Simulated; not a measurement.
# CuN2Ca2I2, r2SCAN: a self-consistent calculation at fixed positions

Program: an electronic-structure code (development build), plane waves with its own PAW datasets. The cell is a known structure type with other elements put in, at an estimated volume. It was generated, and needn't be a real material.

## Input

Lengths are in Å, energies in eV and positions fractional. Keys for the starting density, mixing and convergence are left out.

```yaml
crystal:
  lattice:
    - [0.0, 4.135496, 0.0]
    - [4.135496, 0.0, 0.0]
    - [2.067748, 2.067748, -9.212284]
  atoms:
    - { symbol: Cu, position: [0.0, 0.0, 0.0] }
    - { symbol: "N", position: [0.5, 0.0, 0.0] }
    - { symbol: "N", position: [0.0, 0.5, 0.0] }
    - { symbol: Ca, position: [0.4097, 0.4097, 0.1806] }
    - { symbol: Ca, position: [0.5903, 0.5903, 0.8194] }
    - { symbol: I, position: [0.1707, 0.1707, 0.6586] }
    - { symbol: I, position: [0.8293, 0.8293, 0.3414] }
kpoints:
  mp_grid: { grid: [5, 5, 2], shift: [0.0, 0.0, 0.0] }
magnetization:
  spin_polarized: false
scf:
  occupations: { method: fermi_dirac }
  lower_state_search: "off"
hamiltonian:
  pseudopotentials: { kind: paw }
  xc: r2scan
basis:
  ecutwfc: 500
```

## Result

- Free energy: -26104.4639 eV per cell, -3729.2091 eV per atom (its zero depends on the PAW datasets)
- Energy extrapolated to zero smearing: -26104.3696 eV per cell
- Valence electrons: 83
- k-points at the start of the run: 18
- Spin: not polarised

Electrons near each atom are the smooth valence density's integral over a sphere (radii in Å: Cu 1.40, N 1.02, Ca 1.40, I 1.40). The spheres may overlap, only waves up to 11 Å⁻¹ are summed, and the values aren't ionic charges.

| Atom | Electrons |
|---|---|
| Cu 1 | 18.66 |
| N 2 | 4.61 |
| N 3 | 4.61 |
| Ca 4 | 8.37 |
| Ca 5 | 8.37 |
| I 6 | 15.17 |
| I 7 | 15.17 |

Long-wave Fourier components of the smooth valence density, as its integral over the cell times exp(-iG·r), in electrons:

| h k l | d, Å | Re | Im |
|---|---|---|---|
| 0 0 1 | 9.212 | 18.4 | 0.00 |
| 0 0 2 | 4.606 | 4.95 | 0.00 |
| 0 1 0 | 4.035 | 16.5 | 0.00 |
| 0 1 1 | 4.035 | 16.5 | 0.00 |
| 1 0 0 | 4.035 | 16.5 | 0.00 |
| 1 0 1 | 4.035 | 16.5 | 0.00 |
| 0 1 2 | 3.430 | -5.75 | 0.00 |
| 0 1 -1 | 3.430 | -5.75 | 0.00 |
| 1 0 2 | 3.430 | -5.75 | 0.00 |
| 1 0 -1 | 3.430 | -5.75 | 0.00 |
| 0 0 3 | 3.071 | 30.7 | 0.00 |
| 1 1 1 | 2.924 | 38.2 | 0.00 |
| 1 -1 0 | 2.924 | 38.2 | 0.00 |
| 1 1 0 | 2.787 | 1.77 | 0.00 |

This state isn't known to be the ground state.
